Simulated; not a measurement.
# Zn2CaSb2, PBE: a self-consistent calculation at fixed positions

Program: an electronic-structure code (development build), plane waves with its own PAW datasets. The cell is strained, with displaced atoms. It was generated, and needn't be a real material.

## Input

Lengths are in Å, energies in eV and positions fractional. Keys for the starting density, mixing and convergence are left out.

```yaml
crystal:
  lattice:
    - [4.434036, 0.017671, -0.005267]
    - [-2.201714, 3.817155, -0.03359]
    - [-0.008852, -0.070299, 7.505463]
  atoms:
    - { symbol: Zn, position: [0.299535, 0.697402, 0.619328] }
    - { symbol: Zn, position: [0.697499, 0.39535, 0.3385] }
    - { symbol: Ca, position: [0.891957, 0.934142, 0.988123] }
    - { symbol: Sb, position: [0.330258, 0.642388, 0.230989] }
    - { symbol: Sb, position: [0.734004, 0.278543, 0.714893] }
kpoints:
  mp_grid: { grid: [5, 5, 3], shift: [0.5, 0.5, 0.5] }
magnetization:
  spin_polarized: false
scf:
  occupations: { method: fermi_dirac }
  lower_state_search: "off"
hamiltonian:
  pseudopotentials: { kind: paw }
  xc: pbe
basis:
  ecutwfc: 420
```

## Result

- Free energy: -21424.8724 eV per cell, -4284.9745 eV per atom (its zero depends on the PAW datasets)
- Energy extrapolated to zero smearing: -21424.8663 eV per cell
- Valence electrons: 64
- k-points at the start of the run: 38
- Spin: not polarised

Electrons near each atom are the smooth valence density's integral over a sphere (radii in Å: Zn 1.40, Ca 1.40, Sb 1.40). The spheres may overlap, only waves up to 11 Å⁻¹ are summed, and the values aren't ionic charges.

| Atom | Electrons |
|---|---|
| Zn 1 | 11.38 |
| Zn 2 | 11.24 |
| Ca 3 | 8.50 |
| Sb 4 | 13.33 |
| Sb 5 | 13.39 |

Long-wave Fourier components of the smooth valence density, as its integral over the cell times exp(-iG·r), in electrons:

| h k l | d, Å | Re | Im |
|---|---|---|---|
| 0 0 1 | 7.504 | -6.65 | -1.44 |
| 1 0 0 | 3.850 | -7.03 | 5.49 |
| 0 1 0 | 3.825 | -13.0 | 3.61 |
| 1 -1 0 | 3.823 | -18.4 | 5.43 |
| 0 0 2 | 3.752 | -16.7 | -6.96 |
| 1 0 -1 | 3.441 | 13.4 | -2.26 |
| 0 1 -1 | 3.434 | 4.61 | -6.68 |
| 1 -1 1 | 3.417 | 15.0 | -3.63 |
| 1 0 1 | 3.409 | 2.51 | 7.23 |
| 1 -1 -1 | 3.396 | 13.6 | 11.4 |
| 0 1 1 | 3.382 | 17.5 | 11.0 |
| 0 1 -2 | 2.704 | 3.84 | 6.35 |
| 1 0 -2 | 2.703 | 22.4 | -3.13 |
| 1 -1 2 | 2.688 | 27.5 | 8.52 |

This state isn't known to be the ground state.
